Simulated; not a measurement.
# Lu4S8Mg2, PBE: a self-consistent calculation at fixed positions

Program: an electronic-structure code (development build), plane waves with its own PAW datasets. The cell is a crystal's, with a point defect. It was generated, and needn't be a real material.

## Input

Lengths are in Å, energies in eV and positions fractional. Keys for the starting density, mixing and convergence are left out.

```yaml
crystal:
  lattice:
    - [-0.079911, 5.63213, 5.537391]
    - [5.23518, -0.043809, 5.501289]
    - [5.133223, 5.494071, 0.058148]
  atoms:
    - { symbol: Lu, position: [0.627543, 0.627241, 0.628198] }
    - { symbol: Lu, position: [0.124385, 0.612665, 0.621928] }
    - { symbol: Lu, position: [0.618114, 0.62375, 0.1208] }
    - { symbol: Lu, position: [0.618038, 0.123344, 0.628419] }
    - { symbol: S, position: [0.376602, 0.370578, 0.375078] }
    - { symbol: S, position: [0.362862, 0.877869, 0.878596] }
    - { symbol: S, position: [0.368752, 0.374783, 0.87761] }
    - { symbol: S, position: [0.873706, 0.383238, 0.879827] }
    - { symbol: S, position: [0.880096, 0.368895, 0.387399] }
    - { symbol: Mg, position: [0.874898, 0.876412, 0.879123] }
    - { symbol: S, position: [0.375989, 0.872034, 0.371489] }
    - { symbol: S, position: [0.891308, 0.876286, 0.363467] }
    - { symbol: S, position: [0.987409, 0.015633, 0.990198] }
    - { symbol: Mg, position: [0.24594, 0.26478, 0.242167] }
kpoints:
  mp_grid: { grid: [3, 3, 3], shift: [0.0, 0.5, 0.5] }
magnetization:
  spin_polarized: false
scf:
  occupations: { method: fermi_dirac }
  lower_state_search: "off"
hamiltonian:
  pseudopotentials: { kind: paw }
  xc: pbe
total_charge: -1
basis:
  ecutwfc: 420
```

## Result

- Free energy: -70000.4614 eV per cell, -5000.0330 eV per atom (its zero depends on the PAW datasets)
- Energy extrapolated to zero smearing: -70000.3721 eV per cell
- Valence electrons: 169
- k-points at the start of the run: 14
- Spin: not polarised

Electrons near each atom are the smooth valence density's integral over a sphere (radii in Å: Lu 1.40, S 1.32, Mg 1.40). The spheres may overlap, only waves up to 11 Å⁻¹ are summed, and the values aren't ionic charges.

| Atom | Electrons |
|---|---|
| Lu 1 | 22.89 |
| Lu 2 | 22.97 |
| Lu 3 | 22.99 |
| Lu 4 | 22.92 |
| S 5 | 5.51 |
| S 6 | 5.41 |
| S 7 | 5.50 |
| S 8 | 5.49 |
| S 9 | 5.45 |
| Mg 10 | 9.32 |
| S 11 | 5.42 |
| S 12 | 5.40 |
| S 13 | 5.43 |
| Mg 14 | 9.37 |

Long-wave Fourier components of the smooth valence density, as its integral over the cell times exp(-iG·r), in electrons:

| h k l | d, Å | Re | Im |
|---|---|---|---|
| 1 0 0 | 6.362 | -24.0 | 24.2 |
| 0 1 0 | 6.311 | -25.5 | 24.1 |
| 1 1 1 | 6.237 | -25.1 | -23.8 |
| 0 0 1 | 6.152 | -22.1 | 26.2 |
| 1 0 1 | 5.582 | -6.49 | 4.02 |
| 1 1 0 | 5.490 | -6.13 | 4.34 |
| 0 1 1 | 5.222 | -2.72 | 4.37 |
| 2 1 1 | 3.948 | 7.29 | 3.39 |
| 0 1 -1 | 3.881 | 15.5 | 0.32 |
| 1 -1 0 | 3.879 | 15.6 | 2.55 |
| 1 2 1 | 3.792 | 6.88 | 4.72 |
| 1 0 -1 | 3.775 | 15.5 | 1.32 |
| 1 1 2 | 3.751 | 6.99 | 2.07 |
| 2 0 1 | 3.387 | 25.1 | 35.1 |

This state isn't known to be the ground state.
